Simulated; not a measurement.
# Ga4Cl4Te4, a composed functional: a self-consistent calculation at fixed positions

Program: an electronic-structure code (development build), plane waves with its own PAW datasets. The cell is a slab in vacuum. It was generated, and needn't be a real material.

## Input

Lengths are in Å, energies in eV and positions fractional. Keys for the starting density, mixing and convergence are left out.

```yaml
crystal:
  lattice:
    - [5.845417, 0.0, 0.0]
    - [-0.030869, 14.522721, 0.0]
    - [0.0, 0.0, 19.1652455]
  atoms:
    - { symbol: Ga, position: [0.030265, 0.311223, 0.44602459] }
    - { symbol: Ga, position: [0.966475, 0.695009, 0.44352825] }
    - { symbol: Ga, position: [0.509817, 0.179738, 0.55568096] }
    - { symbol: Ga, position: [0.479799, 0.815201, 0.55648885] }
    - { symbol: Cl, position: [0.262658, 0.433085, 0.44388218] }
    - { symbol: Cl, position: [0.724246, 0.565271, 0.44351115] }
    - { symbol: Cl, position: [0.737741, 0.067425, 0.54554425] }
    - { symbol: Cl, position: [0.225839, 0.927893, 0.55246136] }
    - { symbol: Te, position: [0.266432, 0.160905, 0.45411464] }
    - { symbol: Te, position: [0.727261, 0.848425, 0.44665552] }
    - { symbol: Te, position: [0.716412, 0.343735, 0.54669411] }
    - { symbol: Te, position: [0.259807, 0.66538, 0.55403867] }
kpoints:
  mp_grid: { grid: [3, 2, 1], shift: [0.0, 0.0, 0.0] }
magnetization:
  spin_polarized: false
scf:
  occupations: { method: fermi_dirac, width: 0.0925 }
  lower_state_search: "off"
hamiltonian:
  pseudopotentials: { kind: paw }
  xc: { exchange: { slater: 0.5, pbe: 0.5 }, correlation: pbe }
efield:
  axis: 3
  dipole_correction: true
basis:
  ecutwfc: 420
```

## Result

- Free energy: -46617.8837 eV per cell, -3884.8236 eV per atom (its zero depends on the PAW datasets)
- Energy extrapolated to zero smearing: -46617.8550 eV per cell
- Valence electrons: 144
- k-points at the start of the run: 4
- Spin: not polarised

Electrons near each atom are the smooth valence density's integral over a sphere (radii in Å: Ga 1.40, Cl 1.28, Te 1.40). The spheres may overlap, only waves up to 11 Å⁻¹ are summed, and the values aren't ionic charges.

| Atom | Electrons |
|---|---|
| Ga 1 | 11.91 |
| Ga 2 | 11.76 |
| Ga 3 | 12.19 |
| Ga 4 | 12.02 |
| Cl 5 | 6.14 |
| Cl 6 | 6.10 |
| Cl 7 | 6.21 |
| Cl 8 | 6.16 |
| Te 9 | 14.15 |
| Te 10 | 14.07 |
| Te 11 | 14.02 |
| Te 12 | 14.05 |

Long-wave Fourier components of the smooth valence density, as its integral over the cell times exp(-iG·r), in electrons:

| h k l | d, Å | Re | Im |
|---|---|---|---|
| 0 0 1 | 19.165 | -134 | -0.33 |
| 0 1 0 | 14.523 | 1.98 | 0.43 |
| 0 1 1 | 11.575 | -2.40 | 4.36 |
| 0 1 -1 | 11.575 | -1.67 | -4.17 |
| 0 0 2 | 9.583 | 107 | 0.52 |
| 0 1 2 | 7.998 | 2.81 | -9.04 |
| 0 1 -2 | 7.998 | 1.48 | 6.09 |
| 0 2 0 | 7.261 | -40.2 | 1.89 |
| 0 2 1 | 6.790 | 38.8 | -2.25 |
| 0 2 -1 | 6.790 | 36.6 | -1.20 |
| 0 0 3 | 6.388 | -69.5 | -0.50 |
| 0 1 3 | 5.848 | -3.04 | 12.5 |
| 0 1 -3 | 5.848 | -1.32 | -6.00 |
| 1 0 0 | 5.845 | -8.33 | -0.89 |

This state isn't known to be the ground state.
